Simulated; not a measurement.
# Br4Cd2, r2SCAN: a self-consistent calculation at fixed positions

Program: an electronic-structure code (development build), plane waves with its own PAW datasets. The cell matches entry 8104257 of the Crystallography Open Database, at 0.975 times its volume per atom.

## Input

Lengths are in Å, energies in eV and positions fractional. Keys for the starting density, mixing and convergence are left out.

```yaml
crystal:
  lattice:
    - [1.975848, 3.422267, 0.0]
    - [-1.975848, 3.422267, 0.0]
    - [0.0, 0.0, 12.456022]
  atoms:
    - { symbol: Br, position: [0.3333, 0.3334, 0.0] }
    - { symbol: Br, position: [0.6666, 0.6667, 0.5] }
    - { symbol: Cd, position: [0.3333, 0.3334, 0.375] }
    - { symbol: Cd, position: [0.6666, 0.6667, 0.875] }
    - { symbol: Br, position: [0.0, 0.0, 0.25] }
    - { symbol: Br, position: [0.0, 0.0, 0.75] }
kpoints:
  mp_grid: { grid: [5, 5, 2], shift: [0.0, 0.0, 0.5] }
magnetization:
  spin_polarized: false
scf:
  occupations: { method: fermi_dirac, width: 0.1357 }
  lower_state_search: "off"
hamiltonian:
  pseudopotentials: { kind: paw }
  xc: r2scan
basis:
  ecutwfc: 500
```

## Result

- Free energy: -27714.1301 eV per cell, -4619.0217 eV per atom (its zero depends on the PAW datasets)
- Energy extrapolated to zero smearing: -27714.1301 eV per cell
- Valence electrons: 68
- k-points at the start of the run: 15
- Spin: not polarised

Electrons near each atom are the smooth valence density's integral over a sphere (radii in Å: Br 1.40, Cd 1.40). The spheres may overlap, only waves up to 11 Å⁻¹ are summed, and the values aren't ionic charges.

| Atom | Electrons |
|---|---|
| Br 1 | 6.12 |
| Br 2 | 6.12 |
| Cd 3 | 18.59 |
| Cd 4 | 18.59 |
| Br 5 | 6.12 |
| Br 6 | 6.12 |

Long-wave Fourier components of the smooth valence density, as its integral over the cell times exp(-iG·r), in electrons:

| h k l | d, Å | Re | Im |
|---|---|---|---|
| 0 0 2 | 6.228 | 0.00 | 35.7 |
| 1 0 0 | 3.422 | -10.9 | -0.01 |
| 0 1 0 | 3.422 | -10.9 | 0.01 |
| 1 1 0 | 3.422 | -10.9 | 0.00 |
| 1 0 1 | 3.300 | -17.4 | 11.6 |
| 1 0 -1 | 3.300 | 17.4 | 11.6 |
| 0 1 1 | 3.300 | -17.4 | 11.6 |
| 0 1 -1 | 3.300 | 17.4 | 11.6 |
| 1 1 1 | 3.300 | 17.4 | -11.6 |
| 1 1 -1 | 3.300 | -17.4 | -11.6 |
| 0 0 4 | 3.114 | -15.3 | 0.00 |
| 1 0 2 | 2.999 | -8.61 | -13.4 |
| 1 0 -2 | 2.999 | -8.62 | 13.4 |
| 0 1 2 | 2.999 | -8.62 | -13.4 |

This state isn't known to be the ground state.
